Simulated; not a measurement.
# B4Ho2V4, r2SCAN: a self-consistent calculation at fixed positions

Program: an electronic-structure code (development build), plane waves with its own PAW datasets. The cell is a known structure type with other elements put in, at an estimated volume. It was generated, and needn't be a real material.

## Input

Lengths are in Å, energies in eV and positions fractional. Keys for the starting density, mixing and convergence are left out.

```yaml
crystal:
  lattice:
    - [0.0, 3.63570436, 0.0]
    - [3.63570436, 0.0, 0.0]
    - [3.63570436, 3.63570436, -9.90431523]
  atoms:
    - { symbol: B, position: [0.3861, 0.3861, 0.1139] }
    - { symbol: B, position: [0.3861, 0.3861, 0.6139] }
    - { symbol: B, position: [0.6139, 0.6139, 0.3861] }
    - { symbol: B, position: [0.6139, 0.6139, 0.8861] }
    - { symbol: Ho, position: [0.0, 0.0, 0.0], spin: 4.0 }
    - { symbol: Ho, position: [0.0, 0.0, 0.5], spin: 4.0 }
    - { symbol: V, position: [0.75, 0.25, 0.25], spin: 2.0 }
    - { symbol: V, position: [0.75, 0.25, 0.75], spin: 2.0 }
    - { symbol: V, position: [0.25, 0.75, 0.25], spin: 2.0 }
    - { symbol: V, position: [0.25, 0.75, 0.75], spin: 2.0 }
kpoints:
  mp_grid: { grid: [5, 5, 2], shift: [0.5, 0.5, 0.5] }
magnetization:
  spin_polarized: true
scf:
  occupations: { method: fermi_dirac }
hamiltonian:
  pseudopotentials: { kind: paw }
  xc: r2scan
basis:
  ecutwfc: 500
```

## Result

- Free energy: -34961.9747 eV per cell, -3496.1975 eV per atom (its zero depends on the PAW datasets)
- Energy extrapolated to zero smearing: -34961.8558 eV per cell
- Valence electrons: 106
- k-points at the start of the run: 25 (the crystal's symmetry wasn't imposed)
- Spin: collinear
- Total spin moment of the cell: about 8.1 μB

Electrons near each atom are the smooth valence density's integral over a sphere (radii in Å: B 1.15, Ho 1.40, V 1.40). The spheres may overlap, only waves up to 11 Å⁻¹ are summed, and the values aren't ionic charges. The spin moments are the program's own, from other spheres that don't overlap.

| Atom | Electrons | Spin moment, μB |
|---|---|---|
| B 1 | 2.84 | -0.02 |
| B 2 | 2.84 | -0.02 |
| B 3 | 2.84 | -0.02 |
| B 4 | 2.84 | -0.02 |
| Ho 5 | 18.90 | 4.00 |
| Ho 6 | 18.90 | 4.00 |
| V 7 | 12.61 | 0.03 |
| V 8 | 12.61 | 0.03 |
| V 9 | 12.61 | 0.03 |
| V 10 | 12.61 | 0.03 |

Long-wave Fourier components of the smooth valence density, as its integral over the cell times exp(-iG·r), in electrons:

| h k l | d, Å | Re | Im |
|---|---|---|---|
| 0 0 2 | 4.952 | -7.50 | 0.00 |
| 0 1 0 | 3.413 | 24.1 | 0.00 |
| 0 1 2 | 3.413 | 24.1 | 0.00 |
| 1 0 0 | 3.413 | 24.1 | 0.00 |
| 1 0 2 | 3.413 | 24.1 | 0.00 |
| 1 1 2 | 2.571 | -1.27 | 0.00 |
| 1 -1 0 | 2.571 | -1.26 | 0.00 |
| 0 0 4 | 2.476 | 47.4 | 0.00 |
| 0 1 4 | 2.444 | 24.9 | 0.00 |
| 0 1 -2 | 2.444 | 24.9 | 0.00 |
| 1 0 4 | 2.444 | 24.9 | 0.00 |
| 1 0 -2 | 2.444 | 24.9 | 0.00 |
| 1 1 0 | 2.282 | 47.8 | 0.00 |
| 1 1 4 | 2.282 | 47.8 | 0.00 |

This state isn't known to be the ground state. An open f shell has many self-consistent states, and a run often ends in a higher one.
